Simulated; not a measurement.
# NbCr2, a composed functional: a self-consistent calculation at fixed positions

Program: an electronic-structure code (development build), plane waves with its own PAW datasets. The cell is a known structure type with other elements put in, at an estimated volume. It was generated, and needn't be a real material.

## Input

Lengths are in Å, energies in eV and positions fractional. Keys for the starting density, mixing and convergence are left out.

```yaml
crystal:
  lattice:
    - [2.30667274, 3.99527206, 0.0]
    - [-2.30667274, 3.99527206, 0.0]
    - [0.0, 0.0, 4.39961029]
  atoms:
    - { symbol: Nb, position: [0.0, 0.0, 0.0] }
    - { symbol: Cr, position: [0.3333, 0.3334, 0.5] }
    - { symbol: Cr, position: [0.6667, 0.6666, 0.5] }
kpoints:
  mp_grid: { grid: [5, 5, 4], shift: [0.0, 0.0, 0.0] }
magnetization:
  spin_polarized: false
scf:
  occupations: { method: fermi_dirac }
  lower_state_search: "off"
hamiltonian:
  pseudopotentials: { kind: paw }
  xc: { exchange: { pbe: 0.34, rpw86: 0.66 }, correlation: lyp }
basis:
  ecutwfc: 420
```

## Result

- Free energy: -11357.9375 eV per cell, -3785.9792 eV per atom (its zero depends on the PAW datasets)
- Energy extrapolated to zero smearing: -11357.8029 eV per cell
- Valence electrons: 41
- k-points at the start of the run: 27
- Spin: not polarised

Electrons near each atom are the smooth valence density's integral over a sphere (radii in Å: Nb 1.40, Cr 1.40). The spheres may overlap, only waves up to 11 Å⁻¹ are summed, and the values aren't ionic charges.

| Atom | Electrons |
|---|---|
| Nb 1 | 10.75 |
| Cr 2 | 12.92 |
| Cr 3 | 12.92 |

Long-wave Fourier components of the smooth valence density, as its integral over the cell times exp(-iG·r), in electrons:

| h k l | d, Å | Re | Im |
|---|---|---|---|
| 0 0 1 | 4.400 | -13.6 | 0.00 |
| 0 1 0 | 3.995 | -2.30 | 0.00 |
| 1 1 0 | 3.995 | -2.29 | 0.00 |
| 1 0 0 | 3.995 | -2.29 | 0.00 |
| 0 1 1 | 2.958 | 15.8 | 0.00 |
| 0 1 -1 | 2.958 | 15.8 | 0.00 |
| 1 0 1 | 2.958 | 15.8 | 0.00 |
| 1 0 -1 | 2.958 | 15.8 | 0.00 |
| 1 1 1 | 2.958 | 15.8 | 0.00 |
| 1 1 -1 | 2.958 | 15.8 | 0.00 |
| 1 2 0 | 2.307 | 19.9 | 0.00 |
| 1 -1 0 | 2.307 | 19.9 | 0.00 |
| 2 1 0 | 2.307 | 19.9 | 0.00 |
| 0 0 2 | 2.200 | 19.1 | 0.00 |

This state isn't known to be the ground state.
